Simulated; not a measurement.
# Sc2Fe4, PBE: a self-consistent calculation at fixed positions

Program: an electronic-structure code (development build), plane waves with its own PAW datasets. The cell is strained, with displaced atoms. It was generated, and needn't be a real material.

## Input

Lengths are in Å, energies in eV and positions fractional. Keys for the starting density, mixing and convergence are left out.

```yaml
crystal:
  lattice:
    - [-0.007007, 3.372224, 3.491442]
    - [3.467605, 0.015217, 3.469218]
    - [3.493288, 3.375684, -0.010467]
  atoms:
    - { symbol: Sc, position: [0.971371, 0.026637, 0.022786] }
    - { symbol: Sc, position: [0.251293, 0.269089, 0.277149] }
    - { symbol: Fe, position: [0.653136, 0.56812, 0.639408] }
    - { symbol: Fe, position: [0.153148, 0.617377, 0.594603] }
    - { symbol: Fe, position: [0.638422, 0.627201, 0.110004] }
    - { symbol: Fe, position: [0.627737, 0.147602, 0.595933] }
kpoints:
  mp_grid: { grid: [5, 5, 5], shift: [0.5, 0.0, 0.5] }
magnetization:
  spin_polarized: false
scf:
  occupations: { method: fermi_dirac }
  lower_state_search: "off"
hamiltonian:
  pseudopotentials: { kind: paw }
  xc: pbe
basis:
  ecutwfc: 420
```

## Result

- Free energy: -22193.9049 eV per cell, -3698.9841 eV per atom (its zero depends on the PAW datasets)
- Energy extrapolated to zero smearing: -22193.7295 eV per cell
- Valence electrons: 86
- k-points at the start of the run: 63
- Spin: not polarised

Electrons near each atom are the smooth valence density's integral over a sphere (radii in Å: Sc 1.40, Fe 1.40). The spheres may overlap, only waves up to 11 Å⁻¹ are summed, and the values aren't ionic charges.

| Atom | Electrons |
|---|---|
| Sc 1 | 9.84 |
| Sc 2 | 9.85 |
| Fe 3 | 16.16 |
| Fe 4 | 16.12 |
| Fe 5 | 16.09 |
| Fe 6 | 16.21 |

Long-wave Fourier components of the smooth valence density, as the integral over the cell of the density times exp(-iG·r), in electrons:

| h k l | d, Å | Re | Im |
|---|---|---|---|
| 0 0 1 | 3.991 | -13.6 | 7.64 |
| 1 0 0 | 3.986 | -9.92 | 13.0 |
| 1 1 1 | 3.976 | -8.55 | -12.0 |
| 0 1 0 | 3.953 | -16.1 | 4.07 |
| 1 1 0 | 3.485 | 4.66 | 1.00 |
| 0 1 1 | 3.484 | 4.69 | 0.60 |
| 1 0 1 | 3.366 | -1.41 | 2.10 |
| 1 0 -1 | 2.476 | 10.8 | 5.10 |
| 1 2 1 | 2.453 | 10.7 | -5.87 |
| 1 1 2 | 2.428 | 8.99 | -0.12 |
| 2 1 1 | 2.426 | 10.1 | -0.10 |
| 0 1 -1 | 2.417 | 9.73 | 7.26 |
| 1 -1 0 | 2.414 | 8.78 | -2.44 |
| 0 1 2 | 2.102 | 14.2 | 17.2 |

This state isn't known to be the ground state. Spin polarisation was switched off, and a magnetic state may lie much lower.
